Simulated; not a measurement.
# Ni4B4Ti4, a composed functional: a self-consistent calculation at fixed positions

Program: an electronic-structure code (development build), plane waves with its own PAW datasets. The cell is a known structure type with other elements put in, then strained and with its atoms displaced. It was generated, and needn't be a real material.

## Input

Lengths are in Å, energies in eV and positions fractional. Keys for the starting density, mixing and convergence are left out.

```yaml
crystal:
  lattice:
    - [5.469407, -0.048194, 0.019906]
    - [-0.055005, 6.536021, 0.014925]
    - [0.011881, 0.007805, 3.267733]
  atoms:
    - { symbol: Ni, position: [0.146626, 0.567994, 0.25626] }
    - { symbol: Ni, position: [0.859283, 0.446437, 0.753805] }
    - { symbol: Ni, position: [0.638048, 0.936703, 0.249126] }
    - { symbol: Ni, position: [0.362991, 0.055232, 0.734254] }
    - { symbol: B, position: [0.76697, 0.626239, 0.250528] }
    - { symbol: B, position: [0.235932, 0.375039, 0.749629] }
    - { symbol: B, position: [0.264489, 0.880263, 0.241372] }
    - { symbol: B, position: [0.72996, 0.12586, 0.743969] }
    - { symbol: Ti, position: [0.021394, 0.18146, 0.248701] }
    - { symbol: Ti, position: [0.975683, 0.826396, 0.743935] }
    - { symbol: Ti, position: [0.518542, 0.324867, 0.257104] }
    - { symbol: Ti, position: [0.479197, 0.681833, 0.751024] }
kpoints:
  mp_grid: { grid: [4, 3, 6], shift: [0.5, 0.5, 0.0] }
magnetization:
  spin_polarized: false
scf:
  occupations: { method: fermi_dirac, width: 0.1472 }
  lower_state_search: "off"
hamiltonian:
  pseudopotentials: { kind: paw }
  xc: { exchange: { rpw86: 0.47, pbe: 0.53 }, correlation: pbesol }
basis:
  ecutwfc: 420
```

## Result

- Free energy: -34120.7120 eV per cell, -2843.3927 eV per atom (its zero depends on the PAW datasets)
- Energy extrapolated to zero smearing: -34120.3987 eV per cell
- Valence electrons: 132
- k-points at the start of the run: 36
- Spin: not polarised

Electrons near each atom are the smooth valence density's integral over a sphere (radii in Å: Ni 1.38, B 1.15, Ti 1.40). The spheres may overlap, only waves up to 11 Å⁻¹ are summed, and the values aren't ionic charges.

| Atom | Electrons |
|---|---|
| Ni 1 | 18.53 |
| Ni 2 | 18.52 |
| Ni 3 | 18.60 |
| Ni 4 | 18.61 |
| B 5 | 3.16 |
| B 6 | 3.13 |
| B 7 | 3.18 |
| B 8 | 3.12 |
| Ti 9 | 11.45 |
| Ti 10 | 11.50 |
| Ti 11 | 11.47 |
| Ti 12 | 11.52 |

Long-wave Fourier components of the smooth valence density, as its integral over the cell times exp(-iG·r), in electrons:

| h k l | d, Å | Re | Im |
|---|---|---|---|
| 0 1 0 | 6.535 | 0.31 | 2.12 |
| 1 0 0 | 5.469 | -1.09 | -0.28 |
| 1 -1 0 | 4.230 | -21.3 | -0.05 |
| 1 1 0 | 4.159 | -21.0 | -0.23 |
| 0 0 1 | 3.268 | -2.07 | -0.05 |
| 0 2 0 | 3.268 | 21.9 | 0.09 |
| 0 1 1 | 2.928 | -3.08 | 0.55 |
| 0 1 -1 | 2.917 | 1.15 | 0.02 |
| 1 -2 0 | 2.827 | 24.9 | 1.79 |
| 1 0 1 | 2.814 | -0.20 | 1.77 |
| 1 0 -1 | 2.796 | 1.70 | 1.21 |
| 1 2 0 | 2.784 | -26.1 | -0.92 |
| 2 0 0 | 2.734 | 11.2 | 0.64 |
| 1 -1 1 | 2.589 | 31.9 | 0.97 |

This state isn't known to be the ground state.
